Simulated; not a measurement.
# F6NiPd, PBE with spin-orbit coupling: a self-consistent calculation at fixed positions

Program: an electronic-structure code (development build), plane waves with its own PAW datasets. The cell is a known structure type with other elements put in, at an estimated volume. It was generated, and needn't be a real material.

## Input

Lengths are in Å, energies in eV and positions fractional. Keys for the starting density, mixing and convergence are left out.

```yaml
crystal:
  lattice:
    - [2.43676272, 4.2205908, 0.0]
    - [-2.43676272, 4.2205908, 0.0]
    - [0.0, -2.8137272, 4.39726105]
  atoms:
    - { symbol: F, position: [0.244, 0.624, 0.775] }
    - { symbol: F, position: [0.907, 0.244, 0.775] }
    - { symbol: F, position: [0.624, 0.907, 0.775] }
    - { symbol: F, position: [0.756, 0.376, 0.225] }
    - { symbol: F, position: [0.093, 0.756, 0.225] }
    - { symbol: F, position: [0.376, 0.093, 0.225] }
    - { symbol: Ni, position: [0.5, 0.5, 0.5], spin: 2, spin_axis: [0.0, -0.53898, 0.84232] }
    - { symbol: Pd, position: [0.0, 0.0, 0.0], spin: 1, spin_axis: [0.0, -0.53898, 0.84232] }
kpoints:
  mp_grid: { grid: [5, 5, 4], shift: [0.0, 0.0, 0.0] }
magnetization:
  noncollinear: true
  spin_orbit: true
scf:
  occupations: { method: fermi_dirac, width: 0.06 }
hamiltonian:
  pseudopotentials: { kind: paw_fr }
  xc: pbe
basis:
  ecutwfc: 420
```

## Result

- Free energy: -17658.7469 eV per cell, -2207.3434 eV per atom (its zero depends on the PAW datasets)
- Energy extrapolated to zero smearing: -17658.7469 eV per cell
- Valence electrons: 78
- k-points at the start of the run: 51
- Spin: spinor wavefunctions
- Total spin moment of the cell: about (0.0, -1.1, 1.7) μB

Electrons near each atom are the smooth valence density's integral over a sphere (radii in Å: F 0.96, Ni 1.38, Pd 1.40). The spheres may overlap, only waves up to 11 Å⁻¹ are summed, and the values aren't ionic charges. The spin moments are the program's own, under a smooth weight round each atom that overlaps its neighbours', so an atom can show some of a neighbour's spin and they needn't add up to the total.

| Atom | Electrons | Spin moment (x, y, z), μB |
|---|---|---|
| F 1 | 6.78 | 0.00, -0.05, 0.08 |
| F 2 | 6.78 | 0.00, -0.05, 0.08 |
| F 3 | 6.78 | 0.00, -0.05, 0.08 |
| F 4 | 6.78 | 0.00, -0.05, 0.08 |
| F 5 | 6.78 | 0.00, -0.05, 0.08 |
| F 6 | 6.78 | 0.00, -0.05, 0.08 |
| Ni 7 | 17.48 | 0.01, -0.88, 1.36 |
| Pd 8 | 19.42 | -0.01, -0.04, 0.06 |

Long-wave Fourier components of the smooth valence density, as its integral over the cell times exp(-iG·r), in electrons:

| h k l | d, Å | Re | Im |
|---|---|---|---|
| 0 0 1 | 4.397 | 4.66 | 0.00 |
| 0 1 0 | 4.020 | 0.56 | 0.00 |
| 1 0 0 | 4.020 | 0.56 | 0.00 |
| 1 1 -1 | 4.020 | 0.56 | 0.00 |
| 0 1 -1 | 3.555 | 30.1 | 0.00 |
| 1 0 -1 | 3.555 | 30.1 | 0.00 |
| 1 1 0 | 3.555 | 30.1 | 0.00 |
| 0 1 1 | 2.599 | 20.2 | 0.00 |
| 1 0 1 | 2.599 | 20.2 | 0.00 |
| 1 1 -2 | 2.599 | 20.2 | 0.00 |
| 1 -1 0 | 2.437 | 7.64 | 0.00 |
| 1 2 -1 | 2.437 | 7.64 | 0.00 |
| 2 1 -1 | 2.437 | 7.64 | 0.00 |
| 0 1 -2 | 2.237 | -3.54 | 0.00 |

This state isn't known to be the ground state.
